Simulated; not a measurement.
# InMn3N, a composed functional: a self-consistent calculation at fixed positions

Program: an electronic-structure code (development build), plane waves with its own PAW datasets. The cell is a known structure type with other elements put in, then strained and with its atoms displaced. It was generated, and needn't be a real material.

## Input

Lengths are in Å, energies in eV and positions fractional. Keys for the starting density, mixing and convergence are left out.

```yaml
crystal:
  lattice:
    - [3.980474, 0.072723, -0.096432]
    - [0.072723, 4.071986, -0.062533]
    - [-0.096432, -0.062533, 4.198427]
  atoms:
    - { symbol: In, position: [0.997374, 0.978968, 0.005337], spin: 0.0 }
    - { symbol: Mn, position: [0.948797, 0.489426, 0.478639], spin: 4.5 }
    - { symbol: Mn, position: [0.511034, 0.97263, 0.52086], spin: 4.5 }
    - { symbol: Mn, position: [0.497961, 0.483354, 0.023287], spin: 4.5 }
    - { symbol: "N", position: [0.505011, 0.556863, 0.499222], spin: 0.0 }
kpoints:
  mp_grid: { grid: [5, 5, 4], shift: [0, 0, 0] }
magnetization:
  spin_polarized: true
scf:
  occupations: { method: fermi_dirac, width: 0.0113 }
hamiltonian:
  pseudopotentials: { kind: paw }
  xc:
    exchange: hjs_pbesol
    correlation: pbesol
    exx: { coeff: 0.288, omega: 0.291 }
basis:
  ecutwfc: 420
```

## Result

- Free energy: -17565.8974 eV per cell, -3513.1795 eV per atom (its zero depends on the PAW datasets)
- Energy extrapolated to zero smearing: -17565.8973 eV per cell
- Valence electrons: 63
- k-points at the start of the run: 51
- Spin: collinear
- Total spin moment of the cell: about 3.8 μB

Electrons near each atom are the smooth valence density's integral over a sphere (radii in Å: In 1.40, Mn 1.40, N 1.02). The spheres may overlap, only waves up to 11 Å⁻¹ are summed, and the values aren't ionic charges. The spin moments are the program's own, from other spheres that don't overlap.

| Atom | Electrons | Spin moment, μB |
|---|---|---|
| In 1 | 11.75 | -0.07 |
| Mn 2 | 14.87 | -3.21 |
| Mn 3 | 15.05 | 2.99 |
| Mn 4 | 14.45 | 3.60 |
| N 5 | 5.28 | -0.04 |

Long-wave Fourier components of the smooth valence density, as its integral over the cell times exp(-iG·r), in electrons:

| h k l | d, Å | Re | Im |
|---|---|---|---|
| 0 0 1 | 4.194 | -6.59 | -2.18 |
| 0 1 0 | 4.069 | -6.52 | 2.70 |
| 1 0 0 | 3.975 | -7.13 | 4.78 |
| 0 1 -1 | 2.963 | 1.03 | -6.37 |
| 1 0 -1 | 2.954 | 0.89 | -2.69 |
| 1 1 0 | 2.895 | 0.93 | -3.93 |
| 0 1 1 | 2.879 | 0.04 | 1.58 |
| 1 0 1 | 2.821 | 1.34 | -5.29 |
| 1 -1 0 | 2.795 | 0.73 | -0.81 |
| 1 1 -1 | 2.445 | 29.6 | 8.94 |
| 1 -1 -1 | 2.339 | 29.1 | -0.76 |
| 1 1 1 | 2.324 | 28.0 | 5.50 |
| 1 -1 1 | 2.312 | 27.4 | -3.63 |
| 0 0 2 | 2.097 | 30.1 | -2.56 |

This state isn't known to be the ground state.
